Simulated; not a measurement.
# C3NO2SiH11, PBE: a self-consistent calculation at fixed positions

Program: an electronic-structure code (development build), plane waves with its own PAW datasets. The system is an isolated atom, molecule or cluster in a periodic box.

## Input

Lengths are in Å, energies in eV and positions fractional. Keys for the starting density, mixing and convergence are left out.

```yaml
crystal:
  lattice:
    - [13.487891, 0.0, 0.0]
    - [0.0, 13.040629, 0.0]
    - [0.0, 0.0, 12.932629]
  atoms:
    - { symbol: C, position: [0.611587192, 0.383787791, 0.510704081] }
    - { symbol: "N", position: [0.537139874, 0.404737192, 0.595305493] }
    - { symbol: O, position: [0.448109983, 0.376524192, 0.552580657] }
    - { symbol: C, position: [0.376978766, 0.440716966, 0.603267139] }
    - { symbol: Si, position: [0.612309537, 0.492856936, 0.415093471] }
    - { symbol: O, position: [0.504064721, 0.567350975, 0.438331068] }
    - { symbol: C, position: [0.531275513, 0.634628761, 0.524198411] }
    - { symbol: H, position: [0.685020838, 0.372452418, 0.543155787] }
    - { symbol: H, position: [0.595326033, 0.313642162, 0.472201729] }
    - { symbol: H, position: [0.552178358, 0.348033349, 0.651221492] }
    - { symbol: H, position: [0.37470982, 0.425941808, 0.683738622] }
    - { symbol: H, position: [0.393277342, 0.516061858, 0.587618051] }
    - { symbol: H, position: [0.303241702, 0.417628323, 0.575618567] }
    - { symbol: H, position: [0.696758298, 0.547380259, 0.425919838] }
    - { symbol: H, position: [0.608888534, 0.451914841, 0.316261378] }
    - { symbol: H, position: [0.467184662, 0.685129931, 0.532421223] }
    - { symbol: H, position: [0.590956215, 0.686357838, 0.503437897] }
    - { symbol: H, position: [0.545574332, 0.600011759, 0.591940877] }
kpoints:
  mp_grid: { grid: [1, 1, 1], shift: [0.0, 0.0, 0.0] }
magnetization:
  spin_polarized: true
scf:
  occupations: { method: gaussian, width: 0.028 }
hamiltonian:
  pseudopotentials: { kind: paw }
  xc: pbe
total_charge: 1
basis:
  ecutwfc: 420
```

## Result

- Free energy: -3073.7897 eV per cell, -170.7661 eV per atom (its zero depends on the PAW datasets)
- Energy extrapolated to zero smearing: -3073.7897 eV per cell
- Valence electrons: 43
- k-points at the start of the run: 1
- Spin: collinear
- Total spin moment of the cell: about 1.0 μB

Electrons near each atom are the smooth valence density's integral over a sphere (radii in Å: C 1.06, N 1.02, O 0.95, Si 1.40, H 0.66). The spheres may overlap, only waves up to 11 Å⁻¹ are summed, and the values aren't ionic charges. The spin moments are the program's own, from other spheres that don't overlap.

| Atom | Electrons | Spin moment, μB |
|---|---|---|
| C 1 | 4.57 | 0.02 |
| N 2 | 5.44 | 0.09 |
| O 3 | 5.91 | 0.17 |
| C 4 | 4.84 | 0.00 |
| Si 5 | 4.63 | 0.00 |
| O 6 | 5.75 | 0.13 |
| C 7 | 4.77 | 0.00 |
| H 8 | 0.87 | 0.00 |
| H 9 | 0.89 | 0.01 |
| H 10 | 0.87 | 0.03 |
| H 11 | 0.91 | 0.01 |
| H 12 | 0.96 | 0.01 |
| H 13 | 0.86 | 0.00 |
| H 14 | 0.81 | 0.01 |
| H 15 | 0.78 | 0.01 |
| H 16 | 0.88 | 0.00 |
| H 17 | 0.88 | 0.01 |
| H 18 | 0.98 | 0.01 |

Long-wave Fourier components of the smooth valence density, as its integral over the cell times exp(-iG·r), in electrons:

| h k l | d, Å | Re | Im |
|---|---|---|---|
| 1 0 0 | 13.488 | -35.7 | 3.82 |
| 0 1 0 | 13.041 | -33.6 | -6.31 |
| 0 0 1 | 12.933 | -36.9 | 5.59 |
| 1 1 0 | 9.375 | 27.2 | 1.76 |
| 1 -1 0 | 9.375 | 28.1 | -6.82 |
| 1 0 1 | 9.335 | 35.0 | -8.42 |
| 1 0 -1 | 9.335 | 26.7 | 1.06 |
| 0 1 1 | 9.183 | 33.1 | 1.02 |
| 0 1 -1 | 9.183 | 23.8 | 8.58 |
| 1 1 1 | 7.591 | -31.1 | 1.57 |
| 1 1 -1 | 7.591 | -15.5 | -2.91 |
| 1 -1 1 | 7.591 | -23.8 | 9.62 |
| 1 -1 -1 | 7.591 | -23.8 | 1.47 |
| 2 0 0 | 6.744 | 19.9 | -5.13 |

This state isn't known to be the ground state.
